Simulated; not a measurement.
# ZrIr, PBE: a self-consistent calculation at fixed positions

Program: an electronic-structure code (development build), plane waves with its own PAW datasets. The cell is strained, with displaced atoms. It was generated, and needn't be a real material.

## Input

Lengths are in Å, energies in eV and positions fractional. Keys for the starting density, mixing and convergence are left out.

```yaml
crystal:
  lattice:
    - [3.485761, 0.103718, 0.011262]
    - [0.103718, 3.403167, 0.000632]
    - [0.011262, 0.000632, 3.280683]
  atoms:
    - { symbol: Zr, position: [0.571645, 0.491529, 0.419881] }
    - { symbol: Ir, position: [0.044495, 0.999521, 0.934622] }
kpoints:
  mp_grid: { grid: [5, 5, 6], shift: [0.0, 0.0, 0.0] }
magnetization:
  spin_polarized: false
scf:
  occupations: { method: fermi_dirac }
  lower_state_search: "off"
hamiltonian:
  pseudopotentials: { kind: paw }
  xc: pbe
basis:
  ecutwfc: 420
```

## Result

- Free energy: -16120.5469 eV per cell, -8060.2735 eV per atom (its zero depends on the PAW datasets)
- Energy extrapolated to zero smearing: -16120.4989 eV per cell
- Valence electrons: 29
- k-points at the start of the run: 76
- Spin: not polarised

Electrons near each atom are the smooth valence density's integral over a sphere (radii in Å: Zr 1.40, Ir 1.40). The spheres may overlap, only waves up to 11 Å⁻¹ are summed, and the values aren't ionic charges.

| Atom | Electrons |
|---|---|
| Zr 1 | 9.99 |
| Ir 2 | 15.89 |

Long-wave Fourier components of the smooth valence density, as its integral over the cell times exp(-iG·r), in electrons:

| h k l | d, Å | Re | Im |
|---|---|---|---|
| 1 0 0 | 3.481 | 4.72 | -0.11 |
| 0 1 0 | 3.399 | 4.44 | -0.34 |
| 0 0 1 | 3.281 | 4.25 | 1.18 |
| 1 1 0 | 2.508 | 12.0 | -4.00 |
| 1 0 1 | 2.395 | 11.8 | 1.22 |
| 1 0 -1 | 2.380 | 8.25 | -8.24 |
| 1 -1 0 | 2.362 | 10.8 | -4.09 |
| 0 1 1 | 2.360 | 10.4 | 5.21 |
| 0 1 -1 | 2.360 | 10.6 | -4.78 |
| 1 1 1 | 1.997 | 2.40 | 0.41 |
| 1 1 -1 | 1.988 | 2.34 | -1.06 |
| 1 -1 1 | 1.921 | 2.22 | 0.66 |
| 1 -1 -1 | 1.913 | 2.40 | -0.84 |
| 2 0 0 | 1.740 | 5.00 | -4.01 |

This state isn't known to be the ground state.
